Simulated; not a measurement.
# Na2H6TeO6, LDA: a self-consistent calculation at fixed positions

Program: an electronic-structure code (development build), plane waves with its own PAW datasets. The cell is a known structure type with other elements put in, at an estimated volume. It was generated, and needn't be a real material.

## Input

Lengths are in Å, energies in eV and positions fractional. Keys for the starting density, mixing and convergence are left out.

```yaml
crystal:
  lattice:
    - [3.03749, 1.7537, 4.82888]
    - [-3.03749, 1.7537, 4.82888]
    - [0.0, -3.50739, 4.82888]
  atoms:
    - { symbol: Na, position: [0.3322, 0.3322, 0.3322] }
    - { symbol: Na, position: [0.6678, 0.6678, 0.6678] }
    - { symbol: H, position: [0.410708, 0.174656, 0.858802] }
    - { symbol: H, position: [0.858802, 0.410708, 0.174656] }
    - { symbol: H, position: [0.174656, 0.858802, 0.410708] }
    - { symbol: H, position: [0.589292, 0.825344, 0.141198] }
    - { symbol: H, position: [0.141198, 0.589292, 0.825344] }
    - { symbol: H, position: [0.825344, 0.141198, 0.589292] }
    - { symbol: Te, position: [0.0, 0.0, 0.0] }
    - { symbol: O, position: [0.3692, 0.0837, 0.7886] }
    - { symbol: O, position: [0.7886, 0.3692, 0.0837] }
    - { symbol: O, position: [0.0837, 0.7886, 0.3692] }
    - { symbol: O, position: [0.6308, 0.9163, 0.2114] }
    - { symbol: O, position: [0.2114, 0.6308, 0.9163] }
    - { symbol: O, position: [0.9163, 0.2114, 0.6308] }
kpoints:
  mp_grid: { grid: [4, 4, 4], shift: [0.0, 0.0, 0.0] }
magnetization:
  spin_polarized: false
scf:
  occupations: { method: fermi_dirac }
  lower_state_search: "off"
hamiltonian:
  pseudopotentials: { kind: paw }
  xc: lda
basis:
  ecutwfc: 420
```

## Result

- Free energy: -13187.3119 eV per cell, -879.1541 eV per atom (its zero depends on the PAW datasets)
- Energy extrapolated to zero smearing: -13187.3119 eV per cell
- Valence electrons: 76
- k-points at the start of the run: 14
- Spin: not polarised

Electrons near each atom are the smooth valence density's integral over a sphere (radii in Å: Na 1.40, H 0.66, Te 1.40, O 0.95). The spheres may overlap, only waves up to 11 Å⁻¹ are summed, and the values aren't ionic charges.

| Atom | Electrons |
|---|---|
| Na 1 | 8.35 |
| Na 2 | 8.35 |
| H 3 | 0.98 |
| H 4 | 0.98 |
| H 5 | 0.98 |
| H 6 | 0.98 |
| H 7 | 0.98 |
| H 8 | 0.98 |
| Te 9 | 14.27 |
| O 10 | 5.80 |
| O 11 | 5.80 |
| O 12 | 5.80 |
| O 13 | 5.80 |
| O 14 | 5.80 |
| O 15 | 5.80 |

Long-wave Fourier components of the smooth valence density, as its integral over the cell times exp(-iG·r), in electrons:

| h k l | d, Å | Re | Im |
|---|---|---|---|
| 1 0 0 | 4.945 | 9.75 | 0.00 |
| 0 0 1 | 4.945 | 9.75 | 0.00 |
| 0 1 0 | 4.945 | 9.75 | 0.00 |
| 1 1 1 | 4.829 | 25.7 | 0.00 |
| 1 0 1 | 4.257 | 6.93 | 0.00 |
| 0 1 1 | 4.257 | 6.93 | 0.00 |
| 1 1 0 | 4.257 | 6.93 | 0.00 |
| 1 -1 0 | 3.038 | 8.96 | 0.00 |
| 0 1 -1 | 3.038 | 8.96 | 0.00 |
| 1 0 -1 | 3.038 | 8.96 | 0.00 |
| 1 1 2 | 2.983 | 0.18 | 0.00 |
| 2 1 1 | 2.983 | 0.18 | 0.00 |
| 1 2 1 | 2.983 | 0.18 | 0.00 |
| 1 -1 1 | 2.588 | -3.12 | 0.00 |

This state isn't known to be the ground state.
